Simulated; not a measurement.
# AuEu3O6Sr2H2I2, PBE: a self-consistent calculation at fixed positions

Program: an electronic-structure code (development build), plane waves with its own PAW datasets. The cell is a stack of two films. It was generated, and needn't be a real material.

## Input

Lengths are in Å, energies in eV and positions fractional. Keys for the starting density, mixing and convergence are left out.

```yaml
crystal:
  lattice:
    - [5.092523, 0.042902, -0.107422]
    - [-0.050847, -8.918048, -0.034272]
    - [-0.163295, 0.02994, 7.535748]
  atoms:
    - { symbol: Au, position: [0.181521, 0.680955, 0.342102] }
    - { symbol: Eu, position: [0.693356, 0.347277, 0.178463] }
    - { symbol: Eu, position: [0.702988, 0.764503, 0.06165] }
    - { symbol: O, position: [0.470459, 0.814932, 0.35602] }
    - { symbol: O, position: [0.858649, 0.558438, 0.312777] }
    - { symbol: O, position: [0.908105, 0.189232, 0.308817] }
    - { symbol: O, position: [0.432129, 0.183291, 0.349228] }
    - { symbol: O, position: [0.977797, 0.861199, 0.309536] }
    - { symbol: O, position: [0.399112, 0.491578, 0.365414] }
    - { symbol: Eu, position: [0.180201, 0.064143, 0.125497] }
    - { symbol: Sr, position: [0.111018, 0.561545, 0.835488] }
    - { symbol: Sr, position: [0.608521, 0.16891, 0.562301] }
    - { symbol: H, position: [0.131298, 0.374237, 0.567694] }
    - { symbol: H, position: [0.62765, 0.367814, 0.810929] }
    - { symbol: I, position: [0.131166, 0.064581, 0.832816] }
    - { symbol: I, position: [0.632837, 0.664149, 0.56653] }
kpoints:
  mp_grid: { grid: [4, 2, 3], shift: [0.5, 0.5, 0.0] }
magnetization:
  spin_polarized: false
scf:
  occupations: { method: fermi_dirac }
  lower_state_search: "off"
hamiltonian:
  pseudopotentials: { kind: paw }
  xc: pbe
basis:
  ecutwfc: 420
```

## Result

- Free energy: -64972.8801 eV per cell, -4060.8050 eV per atom (its zero depends on the PAW datasets)
- Energy extrapolated to zero smearing: -64971.6513 eV per cell
- Valence electrons: 162
- k-points at the start of the run: 12
- Spin: not polarised

Electrons near each atom are the smooth valence density's integral over a sphere (radii in Å: Au 1.40, Eu 1.40, O 0.95, Sr 1.40, H 0.66, I 1.40). The spheres may overlap, only waves up to 11 Å⁻¹ are summed, and the values aren't ionic charges.

| Atom | Electrons |
|---|---|
| Au 1 | 18.56 |
| Eu 2 | 14.97 |
| Eu 3 | 14.73 |
| O 4 | 5.64 |
| O 5 | 5.63 |
| O 6 | 5.63 |
| O 7 | 5.78 |
| O 8 | 5.60 |
| O 9 | 5.52 |
| Eu 10 | 15.32 |
| Sr 11 | 8.00 |
| Sr 12 | 8.70 |
| H 13 | 0.52 |
| H 14 | 0.57 |
| I 15 | 15.58 |
| I 16 | 15.06 |

Long-wave Fourier components of the smooth valence density, as its integral over the cell times exp(-iG·r), in electrons:

| h k l | d, Å | Re | Im |
|---|---|---|---|
| 0 1 0 | 8.917 | -0.05 | 14.9 |
| 0 0 1 | 7.530 | -6.29 | -42.9 |
| 0 1 -1 | 5.777 | 13.3 | -16.8 |
| 0 1 1 | 5.730 | 23.1 | -4.19 |
| 1 0 0 | 5.089 | 2.48 | 0.46 |
| 0 2 0 | 4.458 | -16.4 | -37.4 |
| 1 -1 0 | 4.447 | 14.4 | -18.8 |
| 1 1 0 | 4.393 | 10.2 | -18.9 |
| 1 0 -1 | 4.303 | 13.8 | -3.47 |
| 1 0 1 | 4.135 | 21.3 | -0.54 |
| 1 -1 -1 | 3.886 | 27.4 | -21.5 |
| 1 1 -1 | 3.864 | -11.8 | -1.87 |
| 0 2 -1 | 3.851 | 3.11 | -5.15 |
| 0 2 1 | 3.823 | 24.1 | 33.5 |

This state isn't known to be the ground state.
